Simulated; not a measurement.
# Ni2Ga4Nd2, a composed functional: a self-consistent calculation at fixed positions

Program: an electronic-structure code (development build), plane waves with its own PAW datasets. The cell is disordered. It was generated, and needn't be a real material.

## Input

Lengths are in Å, energies in eV and positions fractional. Keys for the starting density, mixing and convergence are left out.

```yaml
crystal:
  lattice:
    - [5.104115, 0.03244, -0.483292]
    - [-0.089412, 5.295166, 0.404568]
    - [0.515251, 0.256484, 6.284155]
  atoms:
    - { symbol: Ni, position: [0.245563, 0.363007, 0.619653] }
    - { symbol: Ni, position: [0.347703, 0.079243, 0.958078] }
    - { symbol: Ga, position: [0.730209, 0.16794, 0.616333] }
    - { symbol: Nd, position: [0.855784, 0.324994, 0.044728] }
    - { symbol: Nd, position: [0.148817, 0.89275, 0.420181] }
    - { symbol: Ga, position: [0.436934, 0.65566, 0.858305] }
    - { symbol: Ga, position: [0.361011, 0.454518, 0.233474] }
    - { symbol: Ga, position: [0.645781, 0.623373, 0.507869] }
kpoints:
  mp_grid: { grid: [4, 4, 3], shift: [0.5, 0.0, 0.0] }
magnetization:
  spin_polarized: false
scf:
  occupations: { method: fermi_dirac }
  lower_state_search: standard
hamiltonian:
  pseudopotentials: { kind: paw }
  xc: { exchange: r2scan, correlation: pbesol }
basis:
  ecutwfc: 500
```

## Result

- Free energy: -41587.3785 eV per cell, -5198.4223 eV per atom (its zero depends on the PAW datasets)
- Energy extrapolated to zero smearing: -41586.9892 eV per cell
- Valence electrons: 116
- k-points at the start of the run: 24
- Spin: not polarised

Electrons near each atom are the smooth valence density's integral over a sphere (radii in Å: Ni 1.38, Ga 1.40, Nd 1.40). The spheres may overlap, only waves up to 11 Å⁻¹ are summed, and the values aren't ionic charges.

| Atom | Electrons |
|---|---|
| Ni 1 | 17.62 |
| Ni 2 | 17.44 |
| Ga 3 | 12.00 |
| Nd 4 | 11.56 |
| Nd 5 | 11.58 |
| Ga 6 | 12.18 |
| Ga 7 | 12.27 |
| Ga 8 | 12.26 |

Long-wave Fourier components of the smooth valence density, as its integral over the cell times exp(-iG·r), in electrons:

| h k l | d, Å | Re | Im |
|---|---|---|---|
| 0 0 1 | 6.268 | -7.00 | 13.1 |
| 0 1 0 | 5.275 | -12.6 | -18.7 |
| 1 0 0 | 5.126 | -22.3 | -22.7 |
| 0 1 1 | 4.286 | 15.6 | -3.78 |
| 1 0 -1 | 3.988 | -7.76 | 0.44 |
| 1 0 1 | 3.948 | -7.67 | -15.3 |
| 0 1 -1 | 3.826 | 3.20 | -9.03 |
| 1 -1 0 | 3.707 | 12.0 | 6.56 |
| 1 1 0 | 3.647 | 5.61 | -6.93 |
| 1 -1 -1 | 3.321 | -6.48 | -4.97 |
| 1 1 1 | 3.256 | -4.28 | -21.9 |
| 0 0 2 | 3.134 | 21.8 | -7.69 |
| 1 -1 1 | 3.074 | -25.8 | -11.1 |
| 1 1 -1 | 3.058 | -8.43 | -6.84 |

This state isn't known to be the ground state.
